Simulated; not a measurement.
# F4P2N2, r2SCAN: a self-consistent calculation at fixed positions

Program: an electronic-structure code (development build), plane waves with its own PAW datasets. The cell is a slab in vacuum. It was generated, and needn't be a real material.

## Input

Lengths are in Å, energies in eV and positions fractional. Keys for the starting density, mixing and convergence are left out.

```yaml
crystal:
  lattice:
    - [5.100716, 0.0, 0.0]
    - [-0.081056, 5.062787, 0.0]
    - [0.0, 0.0, 17.61057]
  atoms:
    - { symbol: F, position: [0.15883, 0.921446, 0.190243] }
    - { symbol: F, position: [0.570547, 0.416375, 0.229892] }
    - { symbol: F, position: [0.802086, 0.925066, 0.126955] }
    - { symbol: F, position: [0.47058, 0.431702, 0.033716] }
    - { symbol: P, position: [0.062444, 0.985166, 0.111329] }
    - { symbol: P, position: [0.204671, 0.4898, 0.042787] }
    - { symbol: "N", position: [0.185875, 0.791712, 0.057241] }
    - { symbol: "N", position: [0.097194, 0.295642, 0.101628] }
kpoints:
  mp_grid: { grid: [4, 4, 1], shift: [0.0, 0.0, 0.0] }
magnetization:
  spin_polarized: false
scf:
  occupations: { method: fermi_dirac }
  lower_state_search: "off"
hamiltonian:
  pseudopotentials: { kind: paw }
  xc: r2scan
basis:
  ecutwfc: 500
```

## Result

- Free energy: -5522.8317 eV per cell, -690.3540 eV per atom (its zero depends on the PAW datasets)
- Energy extrapolated to zero smearing: -5522.6994 eV per cell
- Valence electrons: 48
- k-points at the start of the run: 10
- Spin: not polarised

Electrons near each atom are the smooth valence density's integral over a sphere (radii in Å: F 0.96, P 1.39, N 1.02). The spheres may overlap, only waves up to 11 Å⁻¹ are summed, and the values aren't ionic charges.

| Atom | Electrons |
|---|---|
| F 1 | 6.88 |
| F 2 | 6.45 |
| F 3 | 7.01 |
| F 4 | 6.98 |
| P 5 | 10.86 |
| P 6 | 8.97 |
| N 7 | 5.54 |
| N 8 | 5.43 |

Long-wave Fourier components of the smooth valence density, as the integral over the cell of the density times exp(-iG·r), in electrons:

| h k l | d, Å | Re | Im |
|---|---|---|---|
| 0 0 1 | 17.611 | 31.8 | -29.0 |
| 0 0 2 | 8.805 | 3.58 | -30.0 |
| 0 0 3 | 5.870 | -6.54 | -13.2 |
| 1 0 0 | 5.100 | 2.51 | -8.61 |
| 0 1 0 | 5.063 | -0.32 | 0.14 |
| 1 0 1 | 4.899 | 0.78 | -10.4 |
| 1 0 -1 | 4.899 | 6.00 | -5.87 |
| 0 1 1 | 4.866 | -0.73 | -2.38 |
| 0 1 -1 | 4.866 | -1.06 | 3.95 |
| 1 0 2 | 4.413 | -3.87 | -13.9 |
| 1 0 -2 | 4.413 | 5.79 | 1.50 |
| 0 0 4 | 4.403 | -0.25 | -5.14 |
| 0 1 2 | 4.389 | -3.38 | -5.97 |
| 0 1 -2 | 4.389 | -7.22 | 6.71 |

This state isn't known to be the ground state.
